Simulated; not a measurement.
# In4Ce2, PBE: a self-consistent calculation at fixed positions

Program: an electronic-structure code (development build), plane waves with its own PAW datasets. The cell is a known structure type with other elements put in, then strained and with its atoms displaced. It was generated, and needn't be a real material.

## Input

Lengths are in Å, energies in eV and positions fractional. Keys for the starting density, mixing and convergence are left out.

```yaml
crystal:
  lattice:
    - [-0.094281, 4.609836, -0.017487]
    - [4.332667, -0.094281, -0.014734]
    - [2.144009, 2.287231, -7.784653]
  atoms:
    - { symbol: In, position: [0.427626, 0.44048, 0.16098] }
    - { symbol: In, position: [0.185397, 0.640802, 0.664859] }
    - { symbol: In, position: [0.394477, 0.801695, 0.3142] }
    - { symbol: In, position: [0.615615, 0.585191, 0.822144] }
    - { symbol: Ce, position: [0.940818, 0.013161, 0.029018] }
    - { symbol: Ce, position: [0.743823, 0.192807, 0.518253] }
kpoints:
  mp_grid: { grid: [4, 4, 3], shift: [0.5, 0.5, 0.5] }
magnetization:
  spin_polarized: false
scf:
  occupations: { method: fermi_dirac }
  lower_state_search: "off"
hamiltonian:
  pseudopotentials: { kind: paw }
  xc: pbe
basis:
  ecutwfc: 420
```

## Result

- Free energy: -35541.8691 eV per cell, -5923.6449 eV per atom (its zero depends on the PAW datasets)
- Energy extrapolated to zero smearing: -35541.6108 eV per cell
- Valence electrons: 76
- k-points at the start of the run: 24
- Spin: not polarised

Electrons near each atom are the smooth valence density's integral over a sphere (radii in Å: In 1.40, Ce 1.40). The spheres may overlap, only waves up to 11 Å⁻¹ are summed, and the values aren't ionic charges.

| Atom | Electrons |
|---|---|
| In 1 | 11.98 |
| In 2 | 11.74 |
| In 3 | 11.98 |
| In 4 | 11.79 |
| Ce 5 | 9.34 |
| Ce 6 | 9.30 |

Long-wave Fourier components of the smooth valence density, as its integral over the cell times exp(-iG·r), in electrons:

| h k l | d, Å | Re | Im |
|---|---|---|---|
| 0 0 1 | 7.768 | 0.69 | -0.78 |
| 1 0 1 | 4.426 | -7.49 | 13.0 |
| 1 0 0 | 4.407 | -13.5 | -2.75 |
| 0 1 1 | 4.178 | -6.72 | -9.94 |
| 0 1 0 | 4.163 | -10.6 | 10.7 |
| 0 0 2 | 3.884 | -8.17 | -6.32 |
| 1 0 2 | 3.455 | 6.04 | 5.12 |
| 1 0 -1 | 3.429 | 5.89 | -5.73 |
| 0 1 2 | 3.333 | 7.81 | -9.52 |
| 0 1 -1 | 3.311 | 1.84 | 5.81 |
| 1 -1 0 | 3.224 | 1.21 | 9.66 |
| 1 1 1 | 3.091 | 0.01 | -3.25 |
| 1 -1 1 | 2.978 | 25.5 | -3.81 |
| 1 -1 -1 | 2.977 | 17.4 | -1.09 |

This state isn't known to be the ground state.
